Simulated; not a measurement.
# Hg2Y, a composed functional: a self-consistent calculation at fixed positions

Program: an electronic-structure code (development build), plane waves with its own PAW datasets. The cell is a known structure type with other elements put in, at an estimated volume. It was generated, and needn't be a real material.

## Input

Lengths are in Å, energies in eV and positions fractional. Keys for the starting density, mixing and convergence are left out.

```yaml
crystal:
  lattice:
    - [4.973993, 0.0, 0.0]
    - [-2.486997, 4.307609, 0.0]
    - [0.0, 0.0, 3.566971]
  atoms:
    - { symbol: Hg, position: [0.3333, 0.6667, 0.4783] }
    - { symbol: Hg, position: [0.6667, 0.3333, 0.5217] }
    - { symbol: "Y", position: [0.0, 0.0, 0.0] }
kpoints:
  mp_grid: { grid: [4, 4, 5], shift: [0.0, 0.0, 0.5] }
magnetization:
  spin_polarized: false
scf:
  occupations: { method: fermi_dirac }
  lower_state_search: "off"
hamiltonian:
  pseudopotentials: { kind: paw }
  xc:
    exchange: { pbe: { weight: 1.0, kappa: 0.761, mu: 0.1904 } }
    correlation: pbe
basis:
  ecutwfc: 420
```

## Result

- Free energy: -31360.2314 eV per cell, -10453.4105 eV per atom (its zero depends on the PAW datasets)
- Energy extrapolated to zero smearing: -31360.1995 eV per cell
- Valence electrons: 51
- k-points at the start of the run: 27
- Spin: not polarised

Electrons near each atom are the smooth valence density's integral over a sphere (radii in Å: Hg 1.40, Y 1.40). The spheres may overlap, only waves up to 11 Å⁻¹ are summed, and the values aren't ionic charges.

| Atom | Electrons |
|---|---|
| Hg 1 | 18.63 |
| Hg 2 | 18.63 |
| Y 3 | 8.73 |

Long-wave Fourier components of the smooth valence density, as its integral over the cell times exp(-iG·r), in electrons:

| h k l | d, Å | Re | Im |
|---|---|---|---|
| 1 0 0 | 4.308 | -8.47 | 0.00 |
| 0 1 0 | 4.308 | -8.47 | 0.00 |
| 1 -1 0 | 4.308 | -8.48 | 0.00 |
| 0 0 1 | 3.567 | -22.0 | 0.00 |
| 0 1 1 | 2.747 | 18.7 | 0.00 |
| 0 1 -1 | 2.747 | 13.3 | 0.00 |
| 1 0 1 | 2.747 | 13.3 | 0.00 |
| 1 0 -1 | 2.747 | 18.7 | 0.00 |
| 1 -1 1 | 2.747 | 18.8 | 0.00 |
| 1 -1 -1 | 2.747 | 13.3 | 0.00 |
| 1 1 0 | 2.487 | 24.8 | 0.00 |
| 1 -2 0 | 2.487 | 24.8 | 0.00 |
| 2 -1 0 | 2.487 | 24.8 | 0.00 |
| 2 0 0 | 2.154 | -5.31 | 0.00 |

This state isn't known to be the ground state.
